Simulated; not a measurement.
# Ta2S4Sn2, PBE0: a self-consistent calculation at fixed positions

Program: an electronic-structure code (development build), plane waves with its own PAW datasets. The cell matches entry 1524322 of the Crystallography Open Database, at 1.042 times its volume per atom.

## Input

Lengths are in Å, energies in eV and positions fractional. Keys for the starting density, mixing and convergence are left out.

```yaml
crystal:
  lattice:
    - [1.671516, 2.895149, 0.0]
    - [-1.671516, 2.895149, 0.0]
    - [0.0, 0.0, 17.637585]
  atoms:
    - { symbol: Ta, position: [0.3333, 0.3334, 0.25] }
    - { symbol: Ta, position: [0.6666, 0.6667, 0.75] }
    - { symbol: S, position: [0.0, 0.0, 0.16] }
    - { symbol: S, position: [0.0, 0.0, 0.66] }
    - { symbol: S, position: [0.0, 0.0, 0.34] }
    - { symbol: S, position: [0.0, 0.0, 0.84] }
    - { symbol: Sn, position: [0.0, 0.0, 0.0] }
    - { symbol: Sn, position: [0.0, 0.0, 0.5] }
kpoints:
  mp_grid: { grid: [4, 4, 1], shift: [0, 0, 0] }
magnetization:
  spin_polarized: false
scf:
  occupations: { method: fermi_dirac }
hamiltonian:
  pseudopotentials: { kind: paw }
  xc: pbe0
basis:
  ecutwfc: 420
```

## Result

The hybrid ran on the mesh above. Its free energy and density were then corrected to a 6×6×1 mesh, by adding the change that a PBE run showed between the two meshes.

- Free energy: -35534.1177 eV per cell, -4441.7647 eV per atom (its zero depends on the PAW datasets)
- Valence electrons: 78
- k-points at the start of the run: 7
- Spin: not polarised

Electrons near each atom are the smooth valence density's integral over a sphere (radii in Å: Ta 1.40, S 1.32, Sn 1.40). The spheres may overlap, only waves up to 11 Å⁻¹ are summed, and the values aren't ionic charges.

| Atom | Electrons |
|---|---|
| Ta 1 | 11.22 |
| Ta 2 | 11.22 |
| S 3 | 5.52 |
| S 4 | 5.52 |
| S 5 | 5.52 |
| S 6 | 5.52 |
| Sn 7 | 12.04 |
| Sn 8 | 12.04 |

Long-wave Fourier components of the smooth valence density, as its integral over the cell times exp(-iG·r), in electrons:

| h k l | d, Å | Re | Im |
|---|---|---|---|
| 0 0 2 | 8.819 | -7.22 | 0.00 |
| 0 0 4 | 4.409 | 28.7 | 0.00 |
| 0 0 6 | 2.940 | 13.4 | 0.00 |
| 0 1 0 | 2.895 | 19.2 | 0.00 |
| 1 0 0 | 2.895 | 19.2 | 0.00 |
| 1 1 0 | 2.895 | 19.2 | 0.00 |
| 0 1 1 | 2.857 | -10.6 | 0.00 |
| 0 1 -1 | 2.857 | 10.6 | 0.00 |
| 1 0 1 | 2.857 | -10.6 | 0.00 |
| 1 0 -1 | 2.857 | 10.6 | 0.00 |
| 1 1 1 | 2.857 | 10.6 | 0.00 |
| 1 1 -1 | 2.857 | -10.6 | 0.00 |
| 0 1 2 | 2.751 | 17.0 | 0.00 |
| 0 1 -2 | 2.751 | 17.0 | 0.00 |

This state isn't known to be the ground state.
